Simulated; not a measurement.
# Er2B4C4, r2SCAN: a self-consistent calculation at fixed positions

Program: an electronic-structure code (development build), plane waves with its own PAW datasets. The cell is a known structure type with other elements put in, then strained and with its atoms displaced. It was generated, and needn't be a real material.

## Input

Lengths are in Å, energies in eV and positions fractional. Keys for the starting density, mixing and convergence are left out.

```yaml
crystal:
  lattice:
    - [5.17723, 0.02488, -0.00728]
    - [0.02488, 5.157891, -0.020536]
    - [-0.004819, -0.013595, 3.434613]
  atoms:
    - { symbol: Er, position: [0.991732, 0.997959, 0.010232] }
    - { symbol: Er, position: [0.498503, 0.472303, 0.01393] }
    - { symbol: B, position: [0.358487, 0.853419, 0.503063] }
    - { symbol: B, position: [0.135319, 0.365226, 0.491483] }
    - { symbol: B, position: [0.62487, 0.133945, 0.491881] }
    - { symbol: B, position: [0.862975, 0.63839, 0.523086] }
    - { symbol: C, position: [0.169147, 0.659454, 0.517712] }
    - { symbol: C, position: [0.346424, 0.148989, 0.496079] }
    - { symbol: C, position: [0.827671, 0.338901, 0.484572] }
    - { symbol: C, position: [0.671791, 0.830569, 0.508987] }
kpoints:
  mp_grid: { grid: [4, 4, 5], shift: [0.5, 0.0, 0.5] }
magnetization:
  spin_polarized: false
scf:
  occupations: { method: fermi_dirac, width: 0.0697 }
  lower_state_search: standard
hamiltonian:
  pseudopotentials: { kind: paw }
  xc: r2scan
basis:
  ecutwfc: 500
```

## Result

- Free energy: -25830.0577 eV per cell, -2583.0058 eV per atom (its zero depends on the PAW datasets)
- Energy extrapolated to zero smearing: -25829.8569 eV per cell
- Valence electrons: 72
- k-points at the start of the run: 40
- Spin: not polarised

Electrons near each atom are the smooth valence density's integral over a sphere (radii in Å: Er 1.40, B 1.15, C 1.06). The spheres may overlap, only waves up to 11 Å⁻¹ are summed, and the values aren't ionic charges.

| Atom | Electrons |
|---|---|
| Er 1 | 20.23 |
| Er 2 | 20.27 |
| B 3 | 4.19 |
| B 4 | 3.96 |
| B 5 | 4.31 |
| B 6 | 4.24 |
| C 7 | 4.59 |
| C 8 | 4.60 |
| C 9 | 4.48 |
| C 10 | 4.53 |

Long-wave Fourier components of the smooth valence density, as its integral over the cell times exp(-iG·r), in electrons:

| h k l | d, Å | Re | Im |
|---|---|---|---|
| 1 0 0 | 5.177 | -0.40 | 0.91 |
| 0 1 0 | 5.158 | 0.23 | -2.64 |
| 1 1 0 | 3.671 | 26.4 | 4.15 |
| 1 -1 0 | 3.636 | 26.1 | -2.42 |
| 0 0 1 | 3.434 | 13.8 | -2.19 |
| 0 1 -1 | 2.869 | 1.29 | -2.74 |
| 1 0 -1 | 2.866 | 0.11 | 0.09 |
| 1 0 1 | 2.858 | 0.46 | 0.94 |
| 0 1 1 | 2.848 | -0.84 | -2.28 |
| 2 0 0 | 2.588 | 21.2 | 1.75 |
| 0 2 0 | 2.579 | 20.9 | 4.47 |
| 1 1 -1 | 2.518 | 29.1 | 5.16 |
| 1 -1 1 | 2.502 | 29.1 | -3.15 |
| 1 1 1 | 2.499 | 28.8 | 1.02 |

This state isn't known to be the ground state.
